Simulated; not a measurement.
# H6Cs2Be2, a composed functional: a self-consistent calculation at fixed positions

Program: an electronic-structure code (development build), plane waves with its own PAW datasets. The cell is strained, with displaced atoms. It was generated, and needn't be a real material.

## Input

Lengths are in Å, energies in eV and positions fractional. Keys for the starting density, mixing and convergence are left out.

```yaml
crystal:
  lattice:
    - [5.06579, -0.008548, -0.083413]
    - [-0.009955, 5.80644, 0.041437]
    - [-2.527712, 0.056153, 7.348649]
  atoms:
    - { symbol: H, position: [0.933285, 0.253956, 0.649378] }
    - { symbol: H, position: [0.112215, 0.754909, 0.365807] }
    - { symbol: Cs, position: [0.198572, 0.780939, 0.796405] }
    - { symbol: Cs, position: [0.833731, 0.253206, 0.244029] }
    - { symbol: H, position: [0.712943, 0.441877, 0.828302] }
    - { symbol: H, position: [0.293303, 0.953724, 0.156254] }
    - { symbol: H, position: [0.329407, 0.562726, 0.174028] }
    - { symbol: H, position: [0.726906, 0.06175, 0.840563] }
    - { symbol: Be, position: [0.760283, 0.244413, 0.761904] }
    - { symbol: Be, position: [0.245828, 0.740078, 0.241377] }
kpoints:
  mp_grid: { grid: [2, 2, 2], shift: [0, 0, 0] }
magnetization:
  spin_polarized: false
scf:
  occupations: { method: fermi_dirac }
hamiltonian:
  pseudopotentials: { kind: paw }
  xc:
    exchange: pbe
    correlation: pbe
    exx: { coeff: 0.475, omega: 0.208 }
basis:
  ecutwfc: 420
```

## Result

The hybrid ran on the mesh above. Its free energy and density were then corrected to a 4×3×3 mesh, by adding the change that a PBE run showed between the two meshes.

- Free energy: -11643.1201 eV per cell, -1164.3120 eV per atom (its zero depends on the PAW datasets)
- Valence electrons: 28
- k-points at the start of the run: 8
- Spin: not polarised

Electrons near each atom are the smooth valence density's integral over a sphere (radii in Å: H 0.66, Cs 1.40, Be 1.31). The spheres may overlap, only waves up to 11 Å⁻¹ are summed, and the values aren't ionic charges.

| Atom | Electrons |
|---|---|
| H 1 | 0.69 |
| H 2 | 0.72 |
| Cs 3 | 6.70 |
| Cs 4 | 6.69 |
| H 5 | 0.74 |
| H 6 | 0.69 |
| H 7 | 0.75 |
| H 8 | 0.77 |
| Be 9 | 2.49 |
| Be 10 | 2.38 |

Long-wave Fourier components of the smooth valence density, as its integral over the cell times exp(-iG·r), in electrons:

| h k l | d, Å | Re | Im |
|---|---|---|---|
| 0 0 1 | 7.306 | 3.40 | -0.20 |
| 0 1 0 | 5.806 | 1.10 | -0.20 |
| 1 0 -1 | 4.810 | -4.52 | -0.53 |
| 1 0 0 | 4.763 | 5.31 | -0.60 |
| 0 1 1 | 4.577 | -5.02 | 2.29 |
| 0 1 -1 | 4.514 | 5.90 | 0.02 |
| 1 -1 -1 | 3.718 | -4.35 | -0.67 |
| 1 1 -1 | 3.690 | 3.28 | -0.24 |
| 1 1 0 | 3.685 | 12.1 | -2.03 |
| 1 -1 0 | 3.680 | -11.1 | 0.25 |
| 0 0 2 | 3.653 | -11.7 | 2.11 |
| 1 0 -2 | 3.539 | -2.98 | -1.11 |
| 1 0 1 | 3.484 | 0.43 | -0.97 |
| 0 1 2 | 3.112 | -2.55 | 1.07 |

This state isn't known to be the ground state.
